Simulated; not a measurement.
# Cu2Co4O8, a composed functional: a self-consistent calculation at fixed positions

Program: an electronic-structure code (development build), plane waves with its own PAW datasets. The cell is a known structure type with other elements put in, at an estimated volume. It was generated, and needn't be a real material.

## Input

Lengths are in Å, energies in eV and positions fractional. Keys for the starting density, mixing and convergence are left out.

```yaml
crystal:
  lattice:
    - [-2.96031961, 2.96031961, 3.82042133]
    - [2.96031961, -2.96031961, 3.82042133]
    - [2.96031961, 2.96031961, -3.82042133]
  atoms:
    - { symbol: Cu, position: [0.625, 0.375, 0.25] }
    - { symbol: Cu, position: [0.375, 0.625, 0.75] }
    - { symbol: Co, position: [0.0, 0.0, 0.0] }
    - { symbol: Co, position: [0.0, 0.5, 0.0] }
    - { symbol: Co, position: [0.5, 0.0, 0.5] }
    - { symbol: Co, position: [0.0, 0.0, 0.5] }
    - { symbol: O, position: [0.78867, 0.25374, 0.53493] }
    - { symbol: O, position: [0.25374, 0.21881, 0.46507] }
    - { symbol: O, position: [0.21881, 0.25374, 0.96507] }
    - { symbol: O, position: [0.25374, 0.78867, 0.03493] }
    - { symbol: O, position: [0.21133, 0.74626, 0.46507] }
    - { symbol: O, position: [0.74626, 0.21133, 0.96507] }
    - { symbol: O, position: [0.78119, 0.74626, 0.03493] }
    - { symbol: O, position: [0.74626, 0.78119, 0.53493] }
kpoints:
  mp_grid: { grid: [4, 4, 4], shift: [0.0, 0.0, 0.0] }
magnetization:
  spin_polarized: false
scf:
  occupations: { method: fermi_dirac }
  lower_state_search: "off"
hamiltonian:
  pseudopotentials: { kind: paw }
  xc:
    exchange: { pbe: { weight: 1.0, kappa: 0.725, mu: 0.1054 } }
    correlation: pbesol
basis:
  ecutwfc: 420
```

## Result

- Free energy: -37967.5448 eV per cell, -2711.9675 eV per atom (its zero depends on the PAW datasets)
- Energy extrapolated to zero smearing: -37967.3484 eV per cell
- Valence electrons: 154
- k-points at the start of the run: 13
- Spin: not polarised

Electrons near each atom are the smooth valence density's integral over a sphere (radii in Å: Cu 1.40, Co 1.39, O 0.95). The spheres may overlap, only waves up to 11 Å⁻¹ are summed, and the values aren't ionic charges.

| Atom | Electrons |
|---|---|
| Cu 1 | 19.12 |
| Cu 2 | 19.12 |
| Co 3 | 17.55 |
| Co 4 | 17.55 |
| Co 5 | 17.55 |
| Co 6 | 17.55 |
| O 7 | 5.64 |
| O 8 | 5.64 |
| O 9 | 5.64 |
| O 10 | 5.64 |
| O 11 | 5.64 |
| O 12 | 5.64 |
| O 13 | 5.64 |
| O 14 | 5.64 |

Long-wave Fourier components of the smooth valence density, as the integral over the cell of the density times exp(-iG·r), in electrons:

| h k l | d, Å | Re | Im |
|---|---|---|---|
| 0 1 0 | 4.680 | 9.81 | 0.00 |
| 0 1 -1 | 4.680 | -9.81 | 0.00 |
| 1 0 0 | 4.680 | 9.81 | 0.00 |
| 1 0 -1 | 4.680 | 9.81 | 0.00 |
| 1 -1 1 | 2.960 | -30.4 | 0.00 |
| 1 -1 -1 | 2.960 | 30.4 | 0.00 |
| 0 2 -1 | 2.822 | -27.8 | 0.00 |
| 1 1 0 | 2.822 | 27.8 | 0.00 |
| 1 1 -2 | 2.822 | -27.8 | 0.00 |
| 2 0 -1 | 2.822 | 27.8 | 0.00 |
| 0 1 1 | 2.502 | -37.6 | 0.00 |
| 0 1 -2 | 2.502 | 37.6 | 0.00 |
| 1 0 1 | 2.502 | 37.6 | 0.00 |
| 1 0 -2 | 2.502 | 37.6 | 0.00 |

This state isn't known to be the ground state. Spin polarisation was switched off, and a magnetic state may lie much lower.
